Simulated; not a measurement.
# VCl2, a composed functional: a self-consistent calculation at fixed positions

Program: an electronic-structure code (development build), plane waves with its own PAW datasets. The cell matches entry 1528165 of the Crystallography Open Database, at 0.972 times its volume per atom.

## Input

Lengths are in Å, energies in eV and positions fractional. Keys for the starting density, mixing and convergence are left out.

```yaml
crystal:
  lattice:
    - [3.56562497, 0.0, 0.0]
    - [-1.78281248, 3.08792036, 0.0]
    - [0.0, 0.0, 5.77433154]
  atoms:
    - { symbol: V, position: [0.0, 0.0, 0.0] }
    - { symbol: Cl, position: [0.3333, 0.6667, 0.25] }
    - { symbol: Cl, position: [0.6667, 0.3333, 0.75] }
kpoints:
  mp_grid: { grid: [4, 4, 2], shift: [0, 0, 0] }
magnetization:
  spin_polarized: false
scf:
  occupations: { method: gaussian, width: 0.2898 }
hamiltonian:
  pseudopotentials: { kind: paw }
  xc:
    exchange: pbe
    correlation: pbe
    exx: { coeff: 0.336, omega: 0.27 }
basis:
  ecutwfc: 420
```

## Result

The hybrid ran on the mesh above. Its free energy and density were then corrected to a 6×6×3 mesh, by adding the change that a PBE run showed between the two meshes.

- Free energy: -5074.1713 eV per cell, -1691.3904 eV per atom (its zero depends on the PAW datasets)
- Valence electrons: 27
- k-points at the start of the run: 14
- Spin: not polarised

Electrons near each atom are the smooth valence density's integral over a sphere (radii in Å: V 1.40, Cl 1.28). The spheres may overlap, only waves up to 11 Å⁻¹ are summed, and the values aren't ionic charges.

| Atom | Electrons |
|---|---|
| V 1 | 11.86 |
| Cl 2 | 6.29 |
| Cl 3 | 6.29 |

Long-wave Fourier components of the smooth valence density, as its integral over the cell times exp(-iG·r), in electrons:

| h k l | d, Å | Re | Im |
|---|---|---|---|
| 0 0 1 | 5.774 | 11.2 | 0.00 |
| 1 -1 0 | 3.088 | 4.71 | 0.00 |
| 1 0 0 | 3.088 | 4.77 | 0.00 |
| 0 1 0 | 3.088 | 4.77 | 0.00 |
| 0 0 2 | 2.887 | 1.53 | 0.00 |
| 1 -1 1 | 2.723 | 12.9 | 0.00 |
| 1 -1 -1 | 2.723 | 2.42 | 0.00 |
| 1 0 1 | 2.723 | 2.54 | 0.00 |
| 1 0 -1 | 2.723 | 12.9 | 0.00 |
| 0 1 1 | 2.723 | 12.9 | 0.00 |
| 0 1 -1 | 2.723 | 2.54 | 0.00 |
| 1 -1 2 | 2.109 | 7.96 | 0.00 |
| 1 -1 -2 | 2.109 | 7.66 | 0.00 |
| 0 1 2 | 2.109 | 7.82 | 0.00 |

A later search on this cell and these settings reached a state 109 meV per atom lower, so the state above isn't the ground state.
